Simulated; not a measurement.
# Au3MoB, a composed functional: a self-consistent calculation at fixed positions

Program: an electronic-structure code (development build), plane waves with its own PAW datasets. The cell is a known structure type with other elements put in, then strained and with its atoms displaced. It was generated, and needn't be a real material.

## Input

Lengths are in Å, energies in eV and positions fractional. Keys for the starting density, mixing and convergence are left out.

```yaml
crystal:
  lattice:
    - [4.121144, 0.085123, 0.06253]
    - [0.085123, 4.133307, -0.025137]
    - [0.06253, -0.025137, 4.207346]
  atoms:
    - { symbol: Au, position: [0.02586, 0.480465, 0.468819] }
    - { symbol: Au, position: [0.511067, 0.008361, 0.515984] }
    - { symbol: Au, position: [0.53375, 0.549783, 0.055022] }
    - { symbol: Mo, position: [0.96423, 0.009382, 0.999723] }
    - { symbol: B, position: [0.51012, 0.540954, 0.494022] }
kpoints:
  mp_grid: { grid: [5, 4, 4], shift: [0.0, 0.0, 0.0] }
magnetization:
  spin_polarized: false
scf:
  occupations: { method: fermi_dirac }
  lower_state_search: "off"
hamiltonian:
  pseudopotentials: { kind: paw }
  xc: { exchange: { rpw86: 0.17, rpbe: 0.83 }, correlation: pbe }
basis:
  ecutwfc: 420
```

## Result

- Free energy: -44644.0406 eV per cell, -8928.8081 eV per atom (its zero depends on the PAW datasets)
- Energy extrapolated to zero smearing: -44643.9826 eV per cell
- Valence electrons: 74
- k-points at the start of the run: 42
- Spin: not polarised

Electrons near each atom are the smooth valence density's integral over a sphere (radii in Å: Au 1.40, Mo 1.40, B 1.15). The spheres may overlap, only waves up to 11 Å⁻¹ are summed, and the values aren't ionic charges.

| Atom | Electrons |
|---|---|
| Au 1 | 18.31 |
| Au 2 | 18.35 |
| Au 3 | 18.42 |
| Mo 4 | 12.47 |
| B 5 | 4.01 |

Long-wave Fourier components of the smooth valence density, as its integral over the cell times exp(-iG·r), in electrons:

| h k l | d, Å | Re | Im |
|---|---|---|---|
| 0 0 1 | 4.206 | -7.04 | -6.40 |
| 0 1 0 | 4.130 | -5.61 | 1.85 |
| 1 0 0 | 4.117 | -6.52 | 4.07 |
| 1 0 1 | 2.988 | -1.20 | 5.55 |
| 1 1 0 | 2.978 | -4.29 | -3.09 |
| 0 1 -1 | 2.966 | -2.74 | -2.69 |
| 0 1 1 | 2.928 | -0.72 | 11.6 |
| 1 0 -1 | 2.898 | -2.02 | 4.34 |
| 1 -1 0 | 2.857 | -2.58 | 6.81 |
| 1 1 1 | 2.445 | 29.5 | -6.57 |
| 1 1 -1 | 2.416 | 32.4 | -2.65 |
| 1 -1 1 | 2.397 | 31.8 | -2.80 |
| 1 -1 -1 | 2.331 | 29.1 | 1.90 |
| 0 0 2 | 2.103 | 25.8 | -3.41 |

This state isn't known to be the ground state.
